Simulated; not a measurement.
# F6CuSn, PBE: a self-consistent calculation at fixed positions

Program: an electronic-structure code (development build), plane waves with its own PAW datasets. The cell is strained, with displaced atoms. It was generated, and needn't be a real material.

## Input

Lengths are in Å, energies in eV and positions fractional. Keys for the starting density, mixing and convergence are left out.

```yaml
crystal:
  lattice:
    - [2.555879, 4.434862, 0.088812]
    - [-2.507205, 4.406759, 0.052467]
    - [-2.490792, 1.532796, 4.546177]
  atoms:
    - { symbol: F, position: [0.377228, 0.642349, 0.220428] }
    - { symbol: F, position: [0.960005, 0.247178, 0.212161] }
    - { symbol: F, position: [0.755495, 0.853752, 0.227415] }
    - { symbol: F, position: [0.568689, 0.459643, 0.773328] }
    - { symbol: F, position: [0.013731, 0.813145, 0.753955] }
    - { symbol: F, position: [0.133933, 0.29369, 0.705913] }
    - { symbol: Cu, position: [0.515539, 0.038068, 0.534296] }
    - { symbol: Sn, position: [0.021907, 0.990118, 0.013449] }
kpoints:
  mp_grid: { grid: [4, 5, 4], shift: [0.5, 0.0, 0.0] }
magnetization:
  spin_polarized: false
scf:
  occupations: { method: fermi_dirac }
  lower_state_search: "off"
hamiltonian:
  pseudopotentials: { kind: paw }
  xc: pbe
basis:
  ecutwfc: 420
```

## Result

- Free energy: -17494.9051 eV per cell, -2186.8631 eV per atom (its zero depends on the PAW datasets)
- Energy extrapolated to zero smearing: -17494.7854 eV per cell
- Valence electrons: 75
- k-points at the start of the run: 40
- Spin: not polarised

Electrons near each atom are the smooth valence density's integral over a sphere (radii in Å: F 0.96, Cu 1.40, Sn 1.40). The spheres may overlap, only waves up to 11 Å⁻¹ are summed, and the values aren't ionic charges.

| Atom | Electrons |
|---|---|
| F 1 | 6.96 |
| F 2 | 6.69 |
| F 3 | 6.71 |
| F 4 | 6.64 |
| F 5 | 6.68 |
| F 6 | 6.71 |
| Cu 7 | 17.67 |
| Sn 8 | 13.94 |

Long-wave Fourier components of the smooth valence density, as its integral over the cell times exp(-iG·r), in electrons:

| h k l | d, Å | Re | Im |
|---|---|---|---|
| 0 0 1 | 4.539 | -2.77 | 2.68 |
| 1 0 0 | 4.234 | 0.41 | 1.13 |
| 0 1 1 | 4.168 | 0.13 | 3.26 |
| 1 1 0 | 4.164 | 1.19 | 3.36 |
| 1 1 1 | 3.762 | 21.4 | -9.26 |
| 0 1 0 | 3.673 | 19.1 | -1.46 |
| 1 0 -1 | 3.656 | 17.8 | 0.57 |
| 1 0 1 | 2.733 | 24.3 | -1.75 |
| 0 1 2 | 2.691 | 19.7 | -12.1 |
| 1 1 -1 | 2.656 | 27.2 | -2.25 |
| 2 1 0 | 2.558 | 8.26 | -9.31 |
| 1 2 1 | 2.534 | 7.06 | -8.09 |
| 1 -1 -1 | 2.531 | 3.34 | -0.86 |
| 1 1 2 | 2.352 | -10.3 | 9.75 |

This state isn't known to be the ground state.
